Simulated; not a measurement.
# KSe2Pd, PBE: a self-consistent calculation at fixed positions

Program: an electronic-structure code (development build), plane waves with its own PAW datasets. The cell is a known structure type with other elements put in, then strained and with its atoms displaced. It was generated, and needn't be a real material.

## Input

Lengths are in Å, energies in eV and positions fractional. Keys for the starting density, mixing and convergence are left out.

```yaml
crystal:
  lattice:
    - [2.047223, 3.608042, -0.073303]
    - [-2.142666, 3.663146, -0.098237]
    - [-2.06737, 1.066712, 7.676776]
  atoms:
    - { symbol: K, position: [0.482627, 0.00712, 0.497934] }
    - { symbol: Se, position: [0.263993, 0.497678, 0.785628] }
    - { symbol: Se, position: [0.715843, 0.545435, 0.209726] }
    - { symbol: Pd, position: [0.008885, 0.996001, 0.004648] }
kpoints:
  mp_grid: { grid: [5, 5, 3], shift: [0.5, 0.5, 0.5] }
magnetization:
  spin_polarized: false
scf:
  occupations: { method: fermi_dirac }
  lower_state_search: "off"
hamiltonian:
  pseudopotentials: { kind: paw }
  xc: pbe
basis:
  ecutwfc: 420
```

## Result

- Free energy: -19449.8017 eV per cell, -4862.4504 eV per atom (its zero depends on the PAW datasets)
- Energy extrapolated to zero smearing: -19449.7244 eV per cell
- Valence electrons: 59
- k-points at the start of the run: 38
- Spin: not polarised

Electrons near each atom are the smooth valence density's integral over a sphere (radii in Å: K 1.40, Se 1.40, Pd 1.40). The spheres may overlap, only waves up to 11 Å⁻¹ are summed, and the values aren't ionic charges.

| Atom | Electrons |
|---|---|
| K 1 | 7.85 |
| Se 2 | 14.76 |
| Se 3 | 14.78 |
| Pd 4 | 16.80 |

Long-wave Fourier components of the smooth valence density, as its integral over the cell times exp(-iG·r), in electrons:

| h k l | d, Å | Re | Im |
|---|---|---|---|
| 0 0 1 | 7.711 | 15.9 | -0.48 |
| 0 0 2 | 3.856 | -2.56 | -1.28 |
| 1 1 0 | 3.613 | 7.32 | -0.79 |
| 0 1 1 | 3.607 | 5.18 | 0.38 |
| 1 0 0 | 3.539 | 3.63 | -1.57 |
| 0 1 0 | 3.531 | -4.72 | 3.27 |
| 1 0 -1 | 3.441 | -5.07 | -0.95 |
| 1 1 1 | 3.421 | -4.51 | 0.99 |
| 1 1 -1 | 3.141 | 38.8 | -1.62 |
| 0 1 2 | 3.054 | 37.5 | -2.69 |
| 1 0 1 | 3.031 | 36.8 | 1.19 |
| 0 1 -1 | 2.922 | -1.52 | 2.11 |
| 1 0 -2 | 2.854 | -0.33 | -0.60 |
| 1 1 2 | 2.795 | -3.27 | -1.00 |

This state isn't known to be the ground state.
